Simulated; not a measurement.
# VF3K, a composed functional: a self-consistent calculation at fixed positions

Program: an electronic-structure code (development build), plane waves with its own PAW datasets. The cell is strained, with displaced atoms. It was generated, and needn't be a real material.

## Input

Lengths are in Å, energies in eV and positions fractional. Keys for the starting density, mixing and convergence are left out.

```yaml
crystal:
  lattice:
    - [4.075523, 0.037874, 0.10527]
    - [0.037874, 4.162541, -0.06511]
    - [0.10527, -0.06511, 3.960134]
  atoms:
    - { symbol: V, position: [0.539646, 0.475977, 0.501671] }
    - { symbol: F, position: [0.491507, 0.521601, 0.95356] }
    - { symbol: F, position: [0.985554, 0.505639, 0.490665] }
    - { symbol: F, position: [0.487866, 0.006324, 0.483036] }
    - { symbol: K, position: [0.042622, 0.984332, 0.002612] }
kpoints:
  mp_grid: { grid: [5, 4, 5], shift: [0.5, 0.5, 0.5] }
magnetization:
  spin_polarized: false
scf:
  occupations: { method: fermi_dirac }
  lower_state_search: "off"
hamiltonian:
  pseudopotentials: { kind: paw }
  xc: { exchange: rpbe, correlation: pbe }
basis:
  ecutwfc: 420
```

## Result

- Free energy: -6892.4021 eV per cell, -1378.4804 eV per atom (its zero depends on the PAW datasets)
- Energy extrapolated to zero smearing: -6892.2821 eV per cell
- Valence electrons: 43
- k-points at the start of the run: 50
- Spin: not polarised

Electrons near each atom are the smooth valence density's integral over a sphere (radii in Å: V 1.40, F 0.96, K 1.40). The spheres may overlap, only waves up to 11 Å⁻¹ are summed, and the values aren't ionic charges.

| Atom | Electrons |
|---|---|
| V 1 | 13.08 |
| F 2 | 6.80 |
| F 3 | 6.79 |
| F 4 | 6.75 |
| K 5 | 7.87 |

Long-wave Fourier components of the smooth valence density, as its integral over the cell times exp(-iG·r), in electrons:

| h k l | d, Å | Re | Im |
|---|---|---|---|
| 0 1 0 | 4.160 | -9.71 | -0.07 |
| 1 0 0 | 4.071 | -9.76 | 0.53 |
| 0 0 1 | 3.954 | -10.0 | 0.74 |
| 1 1 0 | 2.939 | 7.72 | -2.61 |
| 1 0 1 | 2.914 | 7.60 | -5.18 |
| 0 1 -1 | 2.914 | 8.14 | 4.45 |
| 1 -1 0 | 2.881 | 6.64 | -5.25 |
| 0 1 1 | 2.820 | 7.49 | 0.47 |
| 1 0 -1 | 2.764 | 7.15 | -2.14 |
| 1 -1 1 | 2.398 | 10.8 | 5.52 |
| 1 1 1 | 2.376 | 10.8 | 2.27 |
| 1 1 -1 | 2.342 | 10.5 | -2.03 |
| 1 -1 -1 | 2.265 | 10.8 | 1.21 |
| 0 2 0 | 2.080 | 21.2 | 0.67 |

This state isn't known to be the ground state.
